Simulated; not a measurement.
# Rb2Sc2S4, PBE: a self-consistent calculation at fixed positions

Program: an electronic-structure code (development build), plane waves with its own PAW datasets. The cell is strained, with displaced atoms. It was generated, and needn't be a real material.

## Input

Lengths are in Å, energies in eV and positions fractional. Keys for the starting density, mixing and convergence are left out.

```yaml
crystal:
  lattice:
    - [5.848278, 3.369747, 0.016418]
    - [-1.951659, 3.373615, 0.001164]
    - [1.964465, 1.134586, 7.667626]
  atoms:
    - { symbol: Rb, position: [0.002758, 0.992884, 0.99703] }
    - { symbol: Rb, position: [0.49476, 0.522198, 0.995046] }
    - { symbol: Sc, position: [0.011692, 0.512084, 0.52386] }
    - { symbol: Sc, position: [0.490471, 0.998944, 0.486014] }
    - { symbol: S, position: [0.278605, 0.552358, 0.6742] }
    - { symbol: S, position: [0.766721, 0.048162, 0.679955] }
    - { symbol: S, position: [0.2469, 0.014959, 0.319279] }
    - { symbol: S, position: [0.741974, 0.471635, 0.311252] }
kpoints:
  mp_grid: { grid: [3, 5, 3], shift: [0.0, 0.5, 0.5] }
magnetization:
  spin_polarized: false
scf:
  occupations: { method: fermi_dirac }
  lower_state_search: "off"
hamiltonian:
  pseudopotentials: { kind: paw }
  xc: pbe
basis:
  ecutwfc: 420
```

## Result

- Free energy: -14427.9029 eV per cell, -1803.4879 eV per atom (its zero depends on the PAW datasets)
- Energy extrapolated to zero smearing: -14427.9028 eV per cell
- Valence electrons: 64
- k-points at the start of the run: 23
- Spin: not polarised

Electrons near each atom are the smooth valence density's integral over a sphere (radii in Å: Rb 1.40, Sc 1.40, S 1.32). The spheres may overlap, only waves up to 11 Å⁻¹ are summed, and the values aren't ionic charges.

| Atom | Electrons |
|---|---|
| Rb 1 | 7.48 |
| Rb 2 | 7.48 |
| Sc 3 | 9.47 |
| Sc 4 | 9.55 |
| S 5 | 5.45 |
| S 6 | 5.36 |
| S 7 | 5.40 |
| S 8 | 5.32 |

Long-wave Fourier components of the smooth valence density, as its integral over the cell times exp(-iG·r), in electrons:

| h k l | d, Å | Re | Im |
|---|---|---|---|
| 0 0 1 | 7.662 | -13.2 | 0.72 |
| 1 0 0 | 6.468 | -0.56 | -1.49 |
| 1 0 1 | 5.833 | 0.37 | 3.13 |
| 1 0 -1 | 4.365 | 0.24 | -0.60 |
| 0 1 0 | 3.897 | 0.15 | 0.69 |
| 0 0 2 | 3.831 | 15.3 | -0.82 |
| 1 0 2 | 3.808 | 0.06 | -5.27 |
| 0 1 1 | 3.475 | -1.13 | -0.98 |
| 0 1 -1 | 3.473 | 0.89 | 2.22 |
| 2 0 1 | 3.341 | -0.37 | 0.67 |
| 1 -1 0 | 3.341 | -5.33 | 0.10 |
| 1 1 0 | 3.336 | -0.66 | -0.40 |
| 1 -1 1 | 3.242 | 11.8 | -0.47 |
| 1 1 1 | 3.239 | 10.3 | 0.94 |

This state isn't known to be the ground state.
